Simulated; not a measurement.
# O2H2CaNi4Si4Tm2, PBE: a self-consistent calculation at fixed positions

Program: an electronic-structure code (development build), plane waves with its own PAW datasets. The cell is a stack of two films. It was generated, and needn't be a real material.

## Input

Lengths are in Å, energies in eV and positions fractional. Keys for the starting density, mixing and convergence are left out.

```yaml
crystal:
  lattice:
    - [6.04817, -0.015852, -0.166567]
    - [0.01405, -5.206588, 0.080623]
    - [-0.202506, -0.110593, 7.030422]
  atoms:
    - { symbol: O, position: [0.847039, 0.894654, 0.123881] }
    - { symbol: O, position: [0.18233, 0.364728, 0.123423] }
    - { symbol: H, position: [0.851909, 0.699746, 0.12491] }
    - { symbol: H, position: [0.180155, 0.554589, 0.1229] }
    - { symbol: Ca, position: [0.513764, 0.132473, 0.121618] }
    - { symbol: Ni, position: [0.371999, 0.232401, 0.491532] }
    - { symbol: Ni, position: [0.873283, 0.491806, 0.824262] }
    - { symbol: Ni, position: [0.871466, 0.238618, 0.489827] }
    - { symbol: Ni, position: [0.366848, 0.486555, 0.828222] }
    - { symbol: Si, position: [0.119498, 0.921309, 0.405911] }
    - { symbol: Si, position: [0.626375, 0.172734, 0.744158] }
    - { symbol: Si, position: [0.117096, 0.548496, 0.572586] }
    - { symbol: Si, position: [0.622936, 0.799066, 0.907359] }
    - { symbol: Tm, position: [0.621645, 0.737719, 0.49565] }
    - { symbol: Tm, position: [0.124097, 0.994649, 0.821402] }
kpoints:
  mp_grid: { grid: [3, 4, 3], shift: [0.5, 0.0, 0.0] }
magnetization:
  spin_polarized: false
scf:
  occupations: { method: fermi_dirac }
  lower_state_search: "off"
hamiltonian:
  pseudopotentials: { kind: paw }
  xc: pbe
basis:
  ecutwfc: 420
```

## Result

- Free energy: -54710.6148 eV per cell, -3647.3743 eV per atom (its zero depends on the PAW datasets)
- Energy extrapolated to zero smearing: -54710.1659 eV per cell
- Valence electrons: 158
- k-points at the start of the run: 19
- Spin: not polarised

Electrons near each atom are the smooth valence density's integral over a sphere (radii in Å: O 0.95, H 0.66, Ca 1.40, Ni 1.38, Si 1.40, Tm 1.40). The spheres may overlap, only waves up to 11 Å⁻¹ are summed, and the values aren't ionic charges.

| Atom | Electrons |
|---|---|
| O 1 | 5.75 |
| O 2 | 5.71 |
| H 3 | 0.96 |
| H 4 | 1.00 |
| Ca 5 | 8.76 |
| Ni 6 | 17.77 |
| Ni 7 | 17.76 |
| Ni 8 | 17.73 |
| Ni 9 | 17.78 |
| Si 10 | 3.46 |
| Si 11 | 3.85 |
| Si 12 | 3.79 |
| Si 13 | 3.84 |
| Tm 14 | 20.87 |
| Tm 15 | 20.87 |

Long-wave Fourier components of the smooth valence density, as its integral over the cell times exp(-iG·r), in electrons:

| h k l | d, Å | Re | Im |
|---|---|---|---|
| 0 0 1 | 7.020 | -17.6 | 36.0 |
| 1 0 0 | 6.041 | -1.56 | -0.43 |
| 0 1 0 | 5.205 | -4.42 | -17.7 |
| 1 0 -1 | 4.712 | 4.14 | -26.6 |
| 1 0 1 | 4.456 | 24.0 | -4.29 |
| 0 1 1 | 4.245 | -6.27 | -6.37 |
| 0 1 -1 | 4.119 | -1.06 | 22.8 |
| 1 1 0 | 3.956 | -9.69 | -10.8 |
| 1 -1 0 | 3.930 | 24.7 | 0.20 |
| 1 -1 -1 | 3.521 | -15.6 | -20.0 |
| 0 0 2 | 3.510 | 19.6 | 25.7 |
| 1 1 -1 | 3.466 | -8.05 | 0.47 |
| 1 1 1 | 3.427 | 23.9 | 31.7 |
| 1 -1 1 | 3.344 | 7.12 | -6.12 |

This state isn't known to be the ground state.
